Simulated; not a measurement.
# CeSb2Ba2Cr2S4, a composed functional: a self-consistent calculation at fixed positions

Program: an electronic-structure code (development build), plane waves with its own PAW datasets. The cell is a stack of two films. It was generated, and needn't be a real material.

## Input

Lengths are in Å, energies in eV and positions fractional. Keys for the starting density, mixing and convergence are left out.

```yaml
crystal:
  lattice:
    - [8.732869, 0.018846, -0.155736]
    - [0.382355, 3.889957, 0.055]
    - [-0.143382, 0.131371, 8.468402]
  atoms:
    - { symbol: Ce, position: [0.101028, 0.463614, 0.150081] }
    - { symbol: Sb, position: [0.430165, 0.789065, 0.142713] }
    - { symbol: Sb, position: [0.758605, 0.125594, 0.150139] }
    - { symbol: Ba, position: [0.009686, 0.920719, 0.519045] }
    - { symbol: Ba, position: [0.361842, 0.433008, 0.834524] }
    - { symbol: Cr, position: [0.774322, 0.417847, 0.840493] }
    - { symbol: Cr, position: [0.593887, 0.905277, 0.515539] }
    - { symbol: S, position: [0.741782, 0.409645, 0.515115] }
    - { symbol: S, position: [0.631595, 0.918093, 0.835605] }
    - { symbol: S, position: [0.025394, 0.421537, 0.8404] }
    - { symbol: S, position: [0.337165, 0.911052, 0.515557] }
kpoints:
  mp_grid: { grid: [2, 5, 2], shift: [0.0, 0.0, 0.0] }
magnetization:
  spin_polarized: false
scf:
  occupations: { method: methfessel_paxton, width: 0.0233 }
  lower_state_search: "off"
hamiltonian:
  pseudopotentials: { kind: paw }
  xc: { exchange: slater, correlation: lyp }
basis:
  ecutwfc: 420
```

## Result

- Free energy: -40310.9552 eV per cell, -3664.6323 eV per atom (its zero depends on the PAW datasets)
- Energy extrapolated to zero smearing: -40310.9550 eV per cell
- Valence electrons: 114
- k-points at the start of the run: 12
- Spin: not polarised

Electrons near each atom are the smooth valence density's integral over a sphere (radii in Å: Ce 1.40, Sb 1.40, Ba 1.40, Cr 1.40, S 1.32). The spheres may overlap, only waves up to 11 Å⁻¹ are summed, and the values aren't ionic charges.

| Atom | Electrons |
|---|---|
| Ce 1 | 9.30 |
| Sb 2 | 13.04 |
| Sb 3 | 12.95 |
| Ba 4 | 7.43 |
| Ba 5 | 7.45 |
| Cr 6 | 13.51 |
| Cr 7 | 13.34 |
| S 8 | 5.37 |
| S 9 | 5.39 |
| S 10 | 5.40 |
| S 11 | 5.26 |

Long-wave Fourier components of the smooth valence density, as its integral over the cell times exp(-iG·r), in electrons:

| h k l | d, Å | Re | Im |
|---|---|---|---|
| 1 0 0 | 8.685 | -10.8 | 19.0 |
| 0 0 1 | 8.461 | 7.66 | 0.56 |
| 1 0 -1 | 6.178 | 9.76 | -1.96 |
| 1 0 1 | 5.949 | -3.96 | 0.08 |
| 2 0 0 | 4.342 | -6.01 | -0.93 |
| 0 0 2 | 4.231 | 5.18 | -11.2 |
| 2 0 -1 | 3.924 | -8.99 | 16.0 |
| 0 1 0 | 3.888 | 3.05 | 2.44 |
| 1 0 -2 | 3.861 | -0.07 | -3.41 |
| 2 0 1 | 3.805 | -8.23 | 7.00 |
| 1 0 2 | 3.748 | -10.1 | 5.91 |
| 1 1 0 | 3.690 | -1.58 | -10.7 |
| 0 1 1 | 3.576 | -11.5 | -23.4 |
| 0 1 -1 | 3.491 | -22.5 | 2.44 |

This state isn't known to be the ground state.
